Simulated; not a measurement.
# Se2CrCu, PBE: a self-consistent calculation at fixed positions

Program: an electronic-structure code (development build), plane waves with its own PAW datasets. The cell matches entry 1537382 of the Crystallography Open Database, at 1.002 times its volume per atom.

## Input

Lengths are in Å, energies in eV and positions fractional. Keys for the starting density, mixing and convergence are left out.

```yaml
crystal:
  lattice:
    - [3.671685, 0.0, 0.0]
    - [-1.835842, 3.179775, 0.0]
    - [-1.835842, 1.059925, 6.471402]
  atoms:
    - { symbol: Se, position: [0.0, 0.0, 0.0] }
    - { symbol: Se, position: [0.13, 0.87, 0.39] }
    - { symbol: Cr, position: [0.74, 0.26, 0.22] }
    - { symbol: Cu, position: [0.26, 0.74, 0.78] }
kpoints:
  mp_grid: { grid: [6, 6, 3], shift: [0.0, 0.0, 0.5] }
magnetization:
  spin_polarized: false
scf:
  occupations: { method: fermi_dirac }
  lower_state_search: "off"
hamiltonian:
  pseudopotentials: { kind: paw }
  xc: pbe
basis:
  ecutwfc: 420
```

## Result

- Free energy: -20940.2998 eV per cell, -5235.0750 eV per atom (its zero depends on the PAW datasets)
- Energy extrapolated to zero smearing: -20940.2365 eV per cell
- Valence electrons: 65
- k-points at the start of the run: 34
- Spin: not polarised

Electrons near each atom are the smooth valence density's integral over a sphere (radii in Å: Se 1.40, Cr 1.40, Cu 1.40). The spheres may overlap, only waves up to 11 Å⁻¹ are summed, and the values aren't ionic charges.

| Atom | Electrons |
|---|---|
| Se 1 | 15.25 |
| Se 2 | 15.31 |
| Cr 3 | 13.61 |
| Cu 4 | 18.33 |

Long-wave Fourier components of the smooth valence density, as its integral over the cell times exp(-iG·r), in electrons:

| h k l | d, Å | Re | Im |
|---|---|---|---|
| 0 0 1 | 6.471 | 8.98 | -4.21 |
| 0 0 2 | 3.236 | -9.62 | 13.1 |
| 0 1 0 | 3.138 | 17.3 | 13.3 |
| 1 0 0 | 3.138 | 17.3 | -13.3 |
| 1 -1 -1 | 3.138 | 17.3 | 13.3 |
| 0 1 1 | 3.022 | -13.7 | -10.2 |
| 1 0 -1 | 3.022 | -13.7 | 10.2 |
| 1 -1 0 | 3.022 | -13.7 | -10.2 |
| 0 1 -1 | 2.660 | 21.7 | 0.04 |
| 1 0 1 | 2.660 | 21.7 | -0.04 |
| 1 -1 -2 | 2.660 | 21.7 | 0.04 |
| 0 1 2 | 2.460 | -2.68 | 2.75 |
| 1 0 -2 | 2.460 | -2.68 | -2.75 |
| 1 -1 1 | 2.460 | -2.68 | 2.75 |

This state isn't known to be the ground state.
